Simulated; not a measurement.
# La3Ag3Tl3, a composed functional: a self-consistent calculation at fixed positions

Program: an electronic-structure code (development build), plane waves with its own PAW datasets. The cell is a known structure type with other elements put in, then strained and with its atoms displaced. It was generated, and needn't be a real material.

## Input

Lengths are in Å, energies in eV and positions fractional. Keys for the starting density, mixing and convergence are left out.

```yaml
crystal:
  lattice:
    - [8.214735, 0.185351, -0.238156]
    - [-3.946848, 7.161649, 0.123721]
    - [-0.121816, 0.002742, 4.104767]
  atoms:
    - { symbol: La, position: [0.590436, 0.002937, 0.507194] }
    - { symbol: La, position: [0.426905, 0.414759, 0.486026] }
    - { symbol: La, position: [0.990037, 0.581493, 0.50695] }
    - { symbol: Ag, position: [0.999254, 0.993512, 0.500157] }
    - { symbol: Tl, position: [0.239623, 0.998945, 0.99071] }
    - { symbol: Tl, position: [0.755979, 0.756242, 0.993665] }
    - { symbol: Tl, position: [0.007943, 0.244778, 0.999188] }
    - { symbol: Ag, position: [0.338625, 0.665245, 0.002658] }
    - { symbol: Ag, position: [0.662404, 0.330773, 0.012854] }
kpoints:
  mp_grid: { grid: [3, 3, 5], shift: [0.0, 0.0, 0.0] }
magnetization:
  spin_polarized: false
scf:
  occupations: { method: fermi_dirac }
  lower_state_search: "off"
hamiltonian:
  pseudopotentials: { kind: paw }
  xc: { exchange: { slater: 0.39, b88: 0.61 }, correlation: pbe }
basis:
  ecutwfc: 420
```

## Result

- Free energy: -75057.1928 eV per cell, -8339.6881 eV per atom (its zero depends on the PAW datasets)
- Energy extrapolated to zero smearing: -75057.0889 eV per cell
- Valence electrons: 129
- k-points at the start of the run: 23
- Spin: not polarised

Electrons near each atom are the smooth valence density's integral over a sphere (radii in Å: La 1.40, Ag 1.40, Tl 1.40). The spheres may overlap, only waves up to 11 Å⁻¹ are summed, and the values aren't ionic charges.

| Atom | Electrons |
|---|---|
| La 1 | 8.14 |
| La 2 | 8.15 |
| La 3 | 8.13 |
| Ag 4 | 18.15 |
| Tl 5 | 11.34 |
| Tl 6 | 11.35 |
| Tl 7 | 11.33 |
| Ag 8 | 18.05 |
| Ag 9 | 18.11 |

Long-wave Fourier components of the smooth valence density, as its integral over the cell times exp(-iG·r), in electrons:

| h k l | d, Å | Re | Im |
|---|---|---|---|
| 1 0 0 | 7.277 | 5.12 | 1.00 |
| 0 1 0 | 7.249 | 5.87 | 0.23 |
| 1 -1 0 | 7.003 | 7.68 | -1.23 |
| 1 1 0 | 4.247 | 29.8 | -5.40 |
| 0 0 1 | 4.099 | 24.1 | -0.52 |
| 2 -1 0 | 4.099 | 29.9 | 4.63 |
| 1 -2 0 | 4.084 | 29.7 | -7.23 |
| 1 0 -1 | 3.651 | -16.8 | -2.59 |
| 2 0 0 | 3.639 | 3.79 | -0.99 |
| 0 2 0 | 3.624 | 1.90 | 0.97 |
| 1 -1 -1 | 3.620 | -14.3 | 1.10 |
| 0 1 1 | 3.573 | -17.0 | 1.13 |
| 0 1 -1 | 3.563 | -14.2 | -2.06 |
| 2 -2 0 | 3.502 | -0.03 | -0.77 |

This state isn't known to be the ground state.
